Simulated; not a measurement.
# Fe4Br8, PBE: a self-consistent calculation at fixed positions

Program: an electronic-structure code (development build), plane waves with its own PAW datasets. The cell is a slab in vacuum. It was generated, and needn't be a real material.

## Input

Lengths are in Å, energies in eV and positions fractional. Keys for the starting density, mixing and convergence are left out.

```yaml
crystal:
  lattice:
    - [3.68487, 0.0, 0.0]
    - [0.036734, -5.98234, 0.0]
    - [0.0, 0.0, 24.100824]
  atoms:
    - { symbol: Fe, position: [0.27756, 0.022027, 0.063295] }
    - { symbol: Fe, position: [0.772804, 0.978505, 0.190057] }
    - { symbol: Fe, position: [0.220011, 0.985098, 0.324828] }
    - { symbol: Fe, position: [0.69832, 0.959146, 0.445748] }
    - { symbol: Br, position: [0.77399, 0.278776, 0.013256] }
    - { symbol: Br, position: [0.156356, 0.21922, 0.144035] }
    - { symbol: Br, position: [0.690982, 0.198445, 0.272221] }
    - { symbol: Br, position: [0.193135, 0.22301, 0.385498] }
    - { symbol: Br, position: [0.783494, 0.696366, 0.106847] }
    - { symbol: Br, position: [0.273116, 0.684514, 0.233183] }
    - { symbol: Br, position: [0.699851, 0.689159, 0.369427] }
    - { symbol: Br, position: [0.137434, 0.720517, 0.478721] }
kpoints:
  mp_grid: { grid: [5, 3, 1], shift: [0.0, 0.0, 0.0] }
magnetization:
  spin_polarized: false
scf:
  occupations: { method: fermi_dirac }
  lower_state_search: "off"
hamiltonian:
  pseudopotentials: { kind: paw }
  xc: pbe
basis:
  ecutwfc: 420
```

## Result

- Free energy: -40183.9905 eV per cell, -3348.6659 eV per atom (its zero depends on the PAW datasets)
- Energy extrapolated to zero smearing: -40183.6930 eV per cell
- Valence electrons: 120
- k-points at the start of the run: 8
- Spin: not polarised

Electrons near each atom are the smooth valence density's integral over a sphere (radii in Å: Fe 1.40, Br 1.40). The spheres may overlap, only waves up to 11 Å⁻¹ are summed, and the values aren't ionic charges.

| Atom | Electrons |
|---|---|
| Fe 1 | 15.16 |
| Fe 2 | 15.44 |
| Fe 3 | 15.74 |
| Fe 4 | 15.35 |
| Br 5 | 5.97 |
| Br 6 | 6.17 |
| Br 7 | 6.11 |
| Br 8 | 6.36 |
| Br 9 | 5.99 |
| Br 10 | 6.01 |
| Br 11 | 6.06 |
| Br 12 | 6.12 |

Long-wave Fourier components of the smooth valence density, as the integral over the cell of the density times exp(-iG·r), in electrons:

| h k l | d, Å | Re | Im |
|---|---|---|---|
| 0 0 1 | 24.101 | -2.09 | -74.9 |
| 0 0 2 | 12.050 | 2.86 | 2.00 |
| 0 0 3 | 8.034 | -0.20 | -27.6 |
| 0 0 4 | 6.025 | -1.84 | 1.52 |
| 0 1 0 | 5.982 | 52.6 | 4.42 |
| 0 1 1 | 5.806 | 1.06 | -47.8 |
| 0 1 -1 | 5.806 | -4.63 | 20.8 |
| 0 1 2 | 5.358 | -3.12 | 1.37 |
| 0 1 -2 | 5.358 | 3.16 | -0.43 |
| 0 0 5 | 4.820 | 1.08 | -13.3 |
| 0 1 3 | 4.798 | 1.28 | -26.6 |
| 0 1 -3 | 4.798 | -2.51 | 2.00 |
| 0 1 4 | 4.245 | -9.12 | 0.33 |
| 0 1 -4 | 4.245 | 6.45 | 0.65 |

This state isn't known to be the ground state. Spin polarisation was switched off, and a magnetic state may lie much lower.
